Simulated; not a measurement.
# Ba2Sb2Li2, HSE06: a self-consistent calculation at fixed positions

Program: an electronic-structure code (development build), plane waves with its own PAW datasets. The cell matches entry 2200086 of the Crystallography Open Database, at 0.973 times its volume per atom.

## Input

Lengths are in Å, energies in eV and positions fractional. Keys for the starting density, mixing and convergence are left out.

```yaml
crystal:
  lattice:
    - [4.852853, 0.0, 0.0]
    - [-2.426426, 4.202698, 0.0]
    - [0.0, 0.0, 8.930549]
  atoms:
    - { symbol: Ba, position: [0.0, 0.0, 0.0] }
    - { symbol: Ba, position: [0.0, 0.0, 0.5] }
    - { symbol: Sb, position: [0.6667, 0.3333, 0.25] }
    - { symbol: Sb, position: [0.3334, 0.6667, 0.75] }
    - { symbol: Li, position: [0.3333, 0.6667, 0.25] }
    - { symbol: Li, position: [0.6666, 0.3333, 0.75] }
kpoints:
  mp_grid: { grid: [3, 3, 1], shift: [0, 0, 0] }
magnetization:
  spin_polarized: false
scf:
  occupations: { method: gaussian, width: 0.02 }
hamiltonian:
  pseudopotentials: { kind: paw }
  xc: hse06
basis:
  ecutwfc: 420
```

## Result

The hybrid ran on the mesh above. Its free energy and density were then corrected to a 4×4×2 mesh, by adding the change that a PBE run showed between the two meshes.

- Free energy: -25302.1774 eV per cell, -4217.0296 eV per atom (its zero depends on the PAW datasets)
- Valence electrons: 56
- k-points at the start of the run: 4
- Spin: not polarised

Electrons near each atom are the smooth valence density's integral over a sphere (radii in Å: Ba 1.40, Sb 1.40, Li 1.40). The spheres may overlap, only waves up to 11 Å⁻¹ are summed, and the values aren't ionic charges.

| Atom | Electrons |
|---|---|
| Ba 1 | 7.36 |
| Ba 2 | 7.36 |
| Sb 3 | 13.23 |
| Sb 4 | 13.23 |
| Li 5 | 2.68 |
| Li 6 | 2.68 |

Long-wave Fourier components of the smooth valence density, as its integral over the cell times exp(-iG·r), in electrons:

| h k l | d, Å | Re | Im |
|---|---|---|---|
| 0 0 2 | 4.465 | -16.3 | 0.00 |
| 0 1 0 | 4.203 | -2.60 | 0.00 |
| 1 0 0 | 4.203 | -2.60 | 0.00 |
| 1 -1 0 | 4.203 | -2.60 | 0.00 |
| 0 1 1 | 3.803 | -14.9 | 0.00 |
| 0 1 -1 | 3.803 | 14.9 | 0.00 |
| 1 0 1 | 3.803 | 14.9 | -0.01 |
| 1 0 -1 | 3.803 | -14.9 | 0.01 |
| 1 -1 1 | 3.803 | -14.9 | 0.01 |
| 1 -1 -1 | 3.803 | 14.9 | -0.01 |
| 0 1 2 | 3.060 | 18.0 | 0.00 |
| 0 1 -2 | 3.060 | 18.0 | 0.00 |
| 1 0 2 | 3.060 | 18.0 | 0.00 |
| 1 0 -2 | 3.060 | 18.0 | 0.00 |

This state isn't known to be the ground state.
